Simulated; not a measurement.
# Cs2O, PBE: a self-consistent calculation at fixed positions

Program: an electronic-structure code (development build), plane waves with its own PAW datasets. The cell matches entry 9009127 of the Crystallography Open Database, at 1.004 times its volume per atom.

## Input

Lengths are in Å, energies in eV and positions fractional. Keys for the starting density, mixing and convergence are left out.

```yaml
crystal:
  lattice:
    - [2.13106, 3.6911, 0.0]
    - [-2.13106, 3.6911, 0.0]
    - [0.0, -2.460733, 6.339102]
  atoms:
    - { symbol: Cs, position: [0.256, 0.256, 0.768] }
    - { symbol: Cs, position: [0.744, 0.744, 0.232] }
    - { symbol: O, position: [0.0, 0.0, 0.0] }
kpoints:
  mp_grid: { grid: [5, 5, 3], shift: [0.0, 0.0, 0.0] }
magnetization:
  spin_polarized: false
scf:
  occupations: { method: gaussian, width: 0.149 }
  lower_state_search: "off"
hamiltonian:
  pseudopotentials: { kind: paw }
  xc: pbe
basis:
  ecutwfc: 420
```

## Result

- Free energy: -11909.3845 eV per cell, -3969.7948 eV per atom (its zero depends on the PAW datasets)
- Energy extrapolated to zero smearing: -11909.3845 eV per cell
- Valence electrons: 24
- k-points at the start of the run: 24
- Spin: not polarised

Electrons near each atom are the smooth valence density's integral over a sphere (radii in Å: Cs 1.40, O 0.95). The spheres may overlap, only waves up to 11 Å⁻¹ are summed, and the values aren't ionic charges.

| Atom | Electrons |
|---|---|
| Cs 1 | 6.72 |
| Cs 2 | 6.72 |
| O 3 | 5.52 |

Long-wave Fourier components of the smooth valence density, as its integral over the cell times exp(-iG·r), in electrons:

| h k l | d, Å | Re | Im |
|---|---|---|---|
| 0 0 1 | 6.339 | 7.57 | 0.00 |
| 0 1 0 | 3.623 | 4.97 | 0.00 |
| 1 0 0 | 3.623 | 4.97 | 0.00 |
| 1 1 -1 | 3.623 | 4.97 | 0.00 |
| 0 1 -1 | 3.441 | -2.62 | 0.00 |
| 1 0 -1 | 3.441 | -2.62 | 0.00 |
| 1 1 0 | 3.441 | -2.62 | 0.00 |
| 0 0 2 | 3.170 | -1.80 | 0.00 |
| 0 1 1 | 2.916 | 10.1 | 0.00 |
| 1 0 1 | 2.916 | 10.1 | 0.00 |
| 1 1 -2 | 2.916 | 10.1 | 0.00 |
| 0 1 -2 | 2.649 | 3.44 | 0.00 |
| 1 0 -2 | 2.649 | 3.44 | 0.00 |
| 1 1 1 | 2.649 | 3.44 | 0.00 |

This state isn't known to be the ground state.
